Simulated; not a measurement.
# Tm2O8Cr2, r2SCAN: a self-consistent calculation at fixed positions

Program: an electronic-structure code (development build), plane waves with its own PAW datasets. The cell matches entry 1532139 of the Crystallography Open Database, at 1.031 times its volume per atom.

## Input

Lengths are in Å, energies in eV and positions fractional. Keys for the starting density, mixing and convergence are left out.

```yaml
crystal:
  lattice:
    - [-3.551959, 3.551959, 3.122107]
    - [3.551959, -3.551959, 3.122107]
    - [3.551959, 3.551959, -3.122107]
  atoms:
    - { symbol: Tm, position: [0.875, 0.125, 0.75] }
    - { symbol: Tm, position: [0.125, 0.875, 0.25] }
    - { symbol: O, position: [0.634, 0.197, 0.437] }
    - { symbol: O, position: [0.197, 0.26, 0.563] }
    - { symbol: O, position: [0.26, 0.197, 0.063] }
    - { symbol: O, position: [0.197, 0.634, 0.937] }
    - { symbol: O, position: [0.366, 0.803, 0.563] }
    - { symbol: O, position: [0.803, 0.366, 0.063] }
    - { symbol: O, position: [0.74, 0.803, 0.937] }
    - { symbol: O, position: [0.803, 0.74, 0.437] }
    - { symbol: Cr, position: [0.625, 0.375, 0.25] }
    - { symbol: Cr, position: [0.375, 0.625, 0.75] }
kpoints:
  mp_grid: { grid: [4, 4, 4], shift: [0.5, 0.5, 0.5] }
magnetization:
  spin_polarized: false
scf:
  occupations: { method: fermi_dirac }
  lower_state_search: standard
hamiltonian:
  pseudopotentials: { kind: paw }
  xc: r2scan
basis:
  ecutwfc: 500
```

## Result

- Free energy: -37168.4693 eV per cell, -3097.3724 eV per atom (its zero depends on the PAW datasets)
- Energy extrapolated to zero smearing: -37168.1130 eV per cell
- Valence electrons: 122
- k-points at the start of the run: 32 (the crystal's symmetry wasn't imposed)
- Spin: not polarised

Electrons near each atom are the smooth valence density's integral over a sphere (radii in Å: Tm 1.40, O 0.95, Cr 1.40). The spheres may overlap, only waves up to 11 Å⁻¹ are summed, and the values aren't ionic charges.

| Atom | Electrons |
|---|---|
| Tm 1 | 20.92 |
| Tm 2 | 20.92 |
| O 3 | 5.71 |
| O 4 | 5.71 |
| O 5 | 5.71 |
| O 6 | 5.71 |
| O 7 | 5.71 |
| O 8 | 5.71 |
| O 9 | 5.71 |
| O 10 | 5.71 |
| Cr 11 | 15.60 |
| Cr 12 | 15.60 |

Long-wave Fourier components of the smooth valence density, as its integral over the cell times exp(-iG·r), in electrons:

| h k l | d, Å | Re | Im |
|---|---|---|---|
| 0 1 0 | 4.690 | 10.1 | 0.00 |
| 0 1 -1 | 4.690 | -10.1 | 0.00 |
| 1 0 0 | 4.690 | 10.1 | 0.00 |
| 1 0 -1 | 4.690 | 10.1 | 0.00 |
| 1 -1 1 | 3.552 | -60.1 | 0.00 |
| 1 -1 -1 | 3.552 | 60.1 | 0.00 |
| 1 0 1 | 2.832 | 1.18 | 0.00 |
| 0 1 1 | 2.832 | -1.19 | 0.00 |
| 0 1 -2 | 2.832 | 1.18 | 0.00 |
| 1 0 -2 | 2.832 | 1.19 | 0.00 |
| 1 -2 0 | 2.832 | 1.19 | 0.00 |
| 1 -2 1 | 2.832 | 1.18 | 0.00 |
| 2 -1 0 | 2.832 | 1.18 | 0.00 |
| 2 -1 -1 | 2.832 | -1.19 | 0.00 |

This state isn't known to be the ground state.
